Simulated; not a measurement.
# La2Cu2Si2, PBE0: a self-consistent calculation at fixed positions

Program: an electronic-structure code (development build), plane waves with its own PAW datasets. The cell is strained, with displaced atoms. It was generated, and needn't be a real material.

## Input

Lengths are in Å, energies in eV and positions fractional. Keys for the starting density, mixing and convergence are left out.

```yaml
crystal:
  lattice:
    - [4.213558, -0.046595, -0.028632]
    - [-2.147132, 3.637612, -0.024828]
    - [-0.054739, -0.086413, 8.06722]
  atoms:
    - { symbol: La, position: [0.030684, 0.000307, 0.987387], spin: 0.0 }
    - { symbol: La, position: [0.976307, 0.991871, 0.500313], spin: 0.0 }
    - { symbol: Cu, position: [0.224064, 0.622296, 0.271105], spin: 1.0 }
    - { symbol: Cu, position: [0.661164, 0.293127, 0.684756], spin: 1.0 }
    - { symbol: Si, position: [0.41753, 0.766301, 0.746338], spin: 0.0 }
    - { symbol: Si, position: [0.61183, 0.265136, 0.253898], spin: 0.0 }
kpoints:
  mp_grid: { grid: [3, 3, 1], shift: [0, 0, 0] }
magnetization:
  spin_polarized: true
scf:
  occupations: { method: fermi_dirac }
  lower_state_search: full
hamiltonian:
  pseudopotentials: { kind: paw }
  xc: pbe0
basis:
  ecutwfc: 420
```

## Result

The hybrid ran on the mesh above. Its free energy and density were then corrected to a 5×5×3 mesh, by adding the change that a PBE run showed between the two meshes.

- Free energy: -27030.1733 eV per cell, -4505.0289 eV per atom (its zero depends on the PAW datasets)
- Valence electrons: 68
- Spin: collinear
- Total spin moment of the cell: about 0.9 μB

Electrons near each atom are the smooth valence density's integral over a sphere (radii in Å: La 1.40, Cu 1.40, Si 1.40). The spheres may overlap, only waves up to 11 Å⁻¹ are summed, and the values aren't ionic charges. The spin moments are the program's own, from other spheres that don't overlap.

| Atom | Electrons | Spin moment, μB |
|---|---|---|
| La 1 | 8.17 | 0.09 |
| La 2 | 8.30 | 0.09 |
| Cu 3 | 18.84 | 0.05 |
| Cu 4 | 18.98 | 0.05 |
| Si 5 | 3.84 | 0.01 |
| Si 6 | 3.50 | 0.01 |

Long-wave Fourier components of the smooth valence density, as the integral over the cell of the density times exp(-iG·r), in electrons:

| h k l | d, Å | Re | Im |
|---|---|---|---|
| 0 0 1 | 8.065 | -9.92 | -0.60 |
| 0 0 2 | 4.033 | -19.1 | -6.71 |
| 1 -1 0 | 3.675 | -14.9 | -2.71 |
| 0 1 0 | 3.613 | -4.90 | -3.94 |
| 1 0 0 | 3.604 | 1.70 | -2.14 |
| 1 -1 -1 | 3.346 | -11.3 | -1.07 |
| 1 -1 1 | 3.343 | 22.6 | 4.99 |
| 0 1 -1 | 3.324 | -18.0 | -3.61 |
| 1 0 -1 | 3.319 | 27.9 | 4.92 |
| 0 1 1 | 3.271 | 24.0 | 12.0 |
| 1 0 1 | 3.263 | -22.1 | -14.3 |
| 0 1 -2 | 2.720 | 31.0 | -0.59 |
| 1 0 -2 | 2.718 | -1.78 | -1.59 |
| 1 -1 -2 | 2.718 | 34.0 | -5.69 |

This state isn't known to be the ground state. The atoms' spin moments are those before the correction to the finer mesh.
